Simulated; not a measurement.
# LiBiF6P2K4Be, a composed functional: a self-consistent calculation at fixed positions

Program: an electronic-structure code (development build), plane waves with its own PAW datasets. The cell is a stack of two films. It was generated, and needn't be a real material.

## Input

Lengths are in Å, energies in eV and positions fractional. Keys for the starting density, mixing and convergence are left out.

```yaml
crystal:
  lattice:
    - [5.357512, -0.084999, -0.224212]
    - [-2.755606, 4.971291, 0.127499]
    - [-0.571517, 0.043398, 13.812826]
  atoms:
    - { symbol: Li, position: [0.532075, 0.667086, 0.063818] }
    - { symbol: Bi, position: [0.213192, 0.014812, 0.214612] }
    - { symbol: F, position: [0.805992, 0.431071, 0.032301] }
    - { symbol: F, position: [0.624132, 0.257535, 0.219995] }
    - { symbol: F, position: [0.180134, 0.312773, 0.158944] }
    - { symbol: F, position: [0.256534, 0.912737, 0.089931] }
    - { symbol: F, position: [0.813045, 0.802014, 0.207277] }
    - { symbol: F, position: [0.254482, 0.730948, 0.272542] }
    - { symbol: P, position: [0.061972, 0.284513, 0.912599] }
    - { symbol: P, position: [0.051966, 0.284681, 0.61859] }
    - { symbol: K, position: [0.401525, 0.953535, 0.852022] }
    - { symbol: K, position: [0.715766, 0.618279, 0.684766] }
    - { symbol: K, position: [0.400743, 0.964211, 0.534747] }
    - { symbol: K, position: [0.06504, 0.289465, 0.372168] }
    - { symbol: Be, position: [0.06217, 0.288458, 0.770798] }
kpoints:
  mp_grid: { grid: [4, 4, 2], shift: [0.5, 0.5, 0.0] }
magnetization:
  spin_polarized: false
scf:
  occupations: { method: fermi_dirac }
  lower_state_search: "off"
hamiltonian:
  pseudopotentials: { kind: paw }
  xc: { exchange: r2scan, correlation: pbesol }
basis:
  ecutwfc: 500
```

## Result

- Free energy: -25299.4562 eV per cell, -1686.6304 eV per atom (its zero depends on the PAW datasets)
- Energy extrapolated to zero smearing: -25299.3435 eV per cell
- Valence electrons: 108
- k-points at the start of the run: 16
- Spin: not polarised

Electrons near each atom are the smooth valence density's integral over a sphere (radii in Å: Li 1.40, Bi 1.40, F 0.96, P 1.39, K 1.40, Be 1.31). The spheres may overlap, only waves up to 11 Å⁻¹ are summed, and the values aren't ionic charges.

| Atom | Electrons |
|---|---|
| Li 1 | 2.22 |
| Bi 2 | 14.00 |
| F 3 | 6.59 |
| F 4 | 6.79 |
| F 5 | 6.81 |
| F 6 | 6.81 |
| F 7 | 6.85 |
| F 8 | 6.85 |
| P 9 | 4.26 |
| P 10 | 4.43 |
| K 11 | 7.83 |
| K 12 | 7.85 |
| K 13 | 7.83 |
| K 14 | 7.85 |
| Be 15 | 2.10 |

Long-wave Fourier components of the smooth valence density, as its integral over the cell times exp(-iG·r), in electrons:

| h k l | d, Å | Re | Im |
|---|---|---|---|
| 0 0 1 | 13.777 | 12.7 | -28.4 |
| 0 0 2 | 6.888 | -22.1 | -20.5 |
| 0 1 0 | 4.927 | 12.6 | -5.41 |
| 1 -1 0 | 4.758 | -8.04 | -12.0 |
| 0 1 1 | 4.646 | -3.85 | -8.70 |
| 1 0 0 | 4.636 | 4.32 | -19.0 |
| 0 1 -1 | 4.633 | 3.57 | 8.58 |
| 1 -1 -1 | 4.607 | 6.34 | -8.07 |
| 0 0 3 | 4.592 | -11.8 | 16.3 |
| 1 0 -1 | 4.490 | 15.8 | 7.51 |
| 1 -1 1 | 4.396 | -9.61 | -11.4 |
| 1 0 1 | 4.304 | -14.5 | -8.63 |
| 1 -1 -2 | 4.062 | 3.33 | 16.7 |
| 0 1 2 | 4.016 | -1.27 | -4.17 |

This state isn't known to be the ground state.
